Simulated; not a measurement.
# O3CrCe, PBE: a self-consistent calculation at fixed positions

Program: an electronic-structure code (development build), plane waves with its own PAW datasets. The cell is strained, with displaced atoms. It was generated, and needn't be a real material.

## Input

Lengths are in Å, energies in eV and positions fractional. Keys for the starting density, mixing and convergence are left out.

```yaml
crystal:
  lattice:
    - [4.030948, -0.045888, -0.018182]
    - [-0.045888, 3.926371, 0.034003]
    - [-0.018182, 0.034003, 3.916577]
  atoms:
    - { symbol: O, position: [0.500704, 0.494059, 0.00819] }
    - { symbol: O, position: [0.014237, 0.502173, 0.502831] }
    - { symbol: O, position: [0.509409, 0.006945, 0.493355] }
    - { symbol: Cr, position: [0.49653, 0.497163, 0.503108] }
    - { symbol: Ce, position: [0.989756, 0.010122, 0.001924] }
kpoints:
  mp_grid: { grid: [5, 5, 5], shift: [0.0, 0.0, 0.0] }
magnetization:
  spin_polarized: false
scf:
  occupations: { method: fermi_dirac }
  lower_state_search: "off"
hamiltonian:
  pseudopotentials: { kind: paw }
  xc: pbe
basis:
  ecutwfc: 420
```

## Result

- Free energy: -11660.1587 eV per cell, -2332.0317 eV per atom (its zero depends on the PAW datasets)
- Energy extrapolated to zero smearing: -11659.9678 eV per cell
- Valence electrons: 44
- k-points at the start of the run: 63
- Spin: not polarised

Electrons near each atom are the smooth valence density's integral over a sphere (radii in Å: O 0.95, Cr 1.40, Ce 1.40). The spheres may overlap, only waves up to 11 Å⁻¹ are summed, and the values aren't ionic charges.

| Atom | Electrons |
|---|---|
| O 1 | 5.68 |
| O 2 | 5.66 |
| O 3 | 5.67 |
| Cr 4 | 14.27 |
| Ce 5 | 9.17 |

Long-wave Fourier components of the smooth valence density, as the integral over the cell of the density times exp(-iG·r), in electrons:

| h k l | d, Å | Re | Im |
|---|---|---|---|
| 1 0 0 | 4.030 | -9.33 | 0.07 |
| 0 1 0 | 3.925 | -9.33 | -0.96 |
| 0 0 1 | 3.916 | -9.33 | -0.26 |
| 1 -1 0 | 2.845 | 8.80 | 0.80 |
| 1 0 -1 | 2.821 | 8.71 | 0.36 |
| 0 1 1 | 2.796 | 8.64 | -0.39 |
| 1 0 1 | 2.796 | 8.66 | 0.87 |
| 1 1 0 | 2.780 | 8.60 | 1.39 |
| 0 1 -1 | 2.749 | 8.48 | 0.13 |
| 1 -1 -1 | 2.322 | 5.87 | -0.20 |
| 1 -1 1 | 2.281 | 5.63 | -0.17 |
| 1 1 1 | 2.273 | 5.61 | -0.90 |
| 1 1 -1 | 2.260 | 5.51 | -0.93 |
| 2 0 0 | 2.015 | 17.3 | -0.43 |

This state isn't known to be the ground state. Spin polarisation was switched off, and a magnetic state may lie much lower.
